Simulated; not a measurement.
# Ta2Au4, a composed functional: a self-consistent calculation at fixed positions

Program: an electronic-structure code (development build), plane waves with its own PAW datasets. The cell is a known structure type with other elements put in, at an estimated volume. It was generated, and needn't be a real material.

## Input

Lengths are in Å, energies in eV and positions fractional. Keys for the starting density, mixing and convergence are left out.

```yaml
crystal:
  lattice:
    - [0.0, 3.249255, 0.0]
    - [4.463788, -1.624628, 0.0]
    - [-0.739028, 1.624628, -6.623883]
  atoms:
    - { symbol: Ta, position: [0.8452, 0.3922, 0.7018] }
    - { symbol: Ta, position: [0.1548, 0.6078, 0.2982] }
    - { symbol: Au, position: [0.1665, 0.2568, 0.9688] }
    - { symbol: Au, position: [0.8785, 0.7432, 0.0312] }
    - { symbol: Au, position: [0.5933, 0.8021, 0.6067] }
    - { symbol: Au, position: [0.3979, 0.1979, 0.3933] }
kpoints:
  mp_grid: { grid: [6, 4, 3], shift: [0.5, 0.5, 0.0] }
magnetization:
  spin_polarized: false
scf:
  occupations: { method: fermi_dirac }
  lower_state_search: "off"
hamiltonian:
  pseudopotentials: { kind: paw }
  xc: { exchange: r2scan, correlation: pbe }
basis:
  ecutwfc: 500
```

## Result

- Free energy: -72526.3607 eV per cell, -12087.7268 eV per atom (its zero depends on the PAW datasets)
- Energy extrapolated to zero smearing: -72526.2960 eV per cell
- Valence electrons: 102
- k-points at the start of the run: 36
- Spin: not polarised

Electrons near each atom are the smooth valence density's integral over a sphere (radii in Å: Ta 1.40, Au 1.40). The spheres may overlap, only waves up to 11 Å⁻¹ are summed, and the values aren't ionic charges.

| Atom | Electrons |
|---|---|
| Ta 1 | 11.72 |
| Ta 2 | 11.72 |
| Au 3 | 18.47 |
| Au 4 | 18.47 |
| Au 5 | 18.33 |
| Au 6 | 18.33 |

Long-wave Fourier components of the smooth valence density, as its integral over the cell times exp(-iG·r), in electrons:

| h k l | d, Å | Re | Im |
|---|---|---|---|
| 0 0 1 | 6.624 | 0.10 | 0.00 |
| 0 1 0 | 4.436 | -6.16 | 0.00 |
| 0 1 -1 | 3.891 | -3.35 | 0.00 |
| 0 1 1 | 3.510 | -5.21 | 0.00 |
| 0 0 2 | 3.312 | 17.2 | 0.00 |
| 1 0 0 | 2.998 | 2.61 | -2.56 |
| 1 -1 1 | 2.998 | 2.61 | -2.56 |
| 1 0 1 | 2.949 | 11.5 | -2.29 |
| 1 -1 0 | 2.949 | 11.5 | -2.29 |
| 0 1 -2 | 2.807 | -16.0 | 0.00 |
| 1 0 -1 | 2.556 | 35.2 | -0.71 |
| 1 -1 2 | 2.556 | 35.2 | -0.71 |
| 0 1 2 | 2.523 | 29.3 | 0.00 |
| 1 0 2 | 2.467 | 23.7 | -2.15 |

This state isn't known to be the ground state.
